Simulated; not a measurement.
# Ag6Se4Rb2, PBE: a self-consistent calculation at fixed positions

Program: an electronic-structure code (development build), plane waves with its own PAW datasets. The cell is strained, with displaced atoms. It was generated, and needn't be a real material.

## Input

Lengths are in Å, energies in eV and positions fractional. Keys for the starting density, mixing and convergence are left out.

```yaml
crystal:
  lattice:
    - [-0.006308, 4.430773, -0.098338]
    - [8.411802, -2.227306, 0.047789]
    - [3.626492, 0.175462, -8.557446]
  atoms:
    - { symbol: Ag, position: [0.059268, 0.118314, 0.590458] }
    - { symbol: Ag, position: [0.935856, 0.885168, 0.402121] }
    - { symbol: Se, position: [0.529428, 0.038275, 0.782874] }
    - { symbol: Se, position: [0.482944, 0.959654, 0.222512] }
    - { symbol: Ag, position: [0.594941, 0.176771, 0.357424] }
    - { symbol: Ag, position: [0.40757, 0.816734, 0.643992] }
    - { symbol: Ag, position: [0.684825, 0.377964, 0.562102] }
    - { symbol: Ag, position: [0.321583, 0.62546, 0.442322] }
    - { symbol: Se, position: [0.190673, 0.397847, 0.303642] }
    - { symbol: Se, position: [0.807981, 0.596266, 0.69734] }
    - { symbol: Rb, position: [0.135176, 0.277419, 0.949876] }
    - { symbol: Rb, position: [0.865675, 0.725932, 0.042817] }
kpoints:
  mp_grid: { grid: [4, 3, 2], shift: [0.5, 0.0, 0.0] }
magnetization:
  spin_polarized: false
scf:
  occupations: { method: fermi_dirac }
  lower_state_search: "off"
hamiltonian:
  pseudopotentials: { kind: paw }
  xc: pbe
basis:
  ecutwfc: 420
```

## Result

- Free energy: -73959.3649 eV per cell, -6163.2804 eV per atom (its zero depends on the PAW datasets)
- Energy extrapolated to zero smearing: -73959.3591 eV per cell
- Valence electrons: 196
- k-points at the start of the run: 12
- Spin: not polarised

Electrons near each atom are the smooth valence density's integral over a sphere (radii in Å: Ag 1.40, Se 1.40, Rb 1.40). The spheres may overlap, only waves up to 11 Å⁻¹ are summed, and the values aren't ionic charges.

| Atom | Electrons |
|---|---|
| Ag 1 | 17.98 |
| Ag 2 | 17.99 |
| Se 3 | 14.96 |
| Se 4 | 14.99 |
| Ag 5 | 18.00 |
| Ag 6 | 17.98 |
| Ag 7 | 17.99 |
| Ag 8 | 17.98 |
| Se 9 | 14.92 |
| Se 10 | 14.94 |
| Rb 11 | 7.45 |
| Rb 12 | 7.45 |

Long-wave Fourier components of the smooth valence density, as its integral over the cell times exp(-iG·r), in electrons:

| h k l | d, Å | Re | Im |
|---|---|---|---|
| 0 0 1 | 8.551 | -74.6 | 0.16 |
| 0 1 0 | 7.740 | 18.5 | 0.05 |
| 0 1 1 | 7.340 | -4.33 | -1.68 |
| 0 1 -1 | 4.870 | 10.8 | 2.10 |
| 0 1 2 | 4.574 | -7.26 | 2.23 |
| 1 -1 0 | 4.279 | -19.8 | 2.75 |
| 0 0 2 | 4.275 | -8.28 | 1.39 |
| 1 0 0 | 4.235 | -18.5 | 1.92 |
| 0 2 1 | 4.195 | 21.6 | 0.83 |
| 1 0 1 | 4.041 | -11.0 | -0.42 |
| 1 -1 -1 | 3.932 | -14.0 | -0.36 |
| 0 2 0 | 3.870 | 4.71 | -0.04 |
| 1 -1 1 | 3.729 | 17.2 | -2.06 |
| 0 2 2 | 3.670 | -25.9 | -1.33 |

This state isn't known to be the ground state.
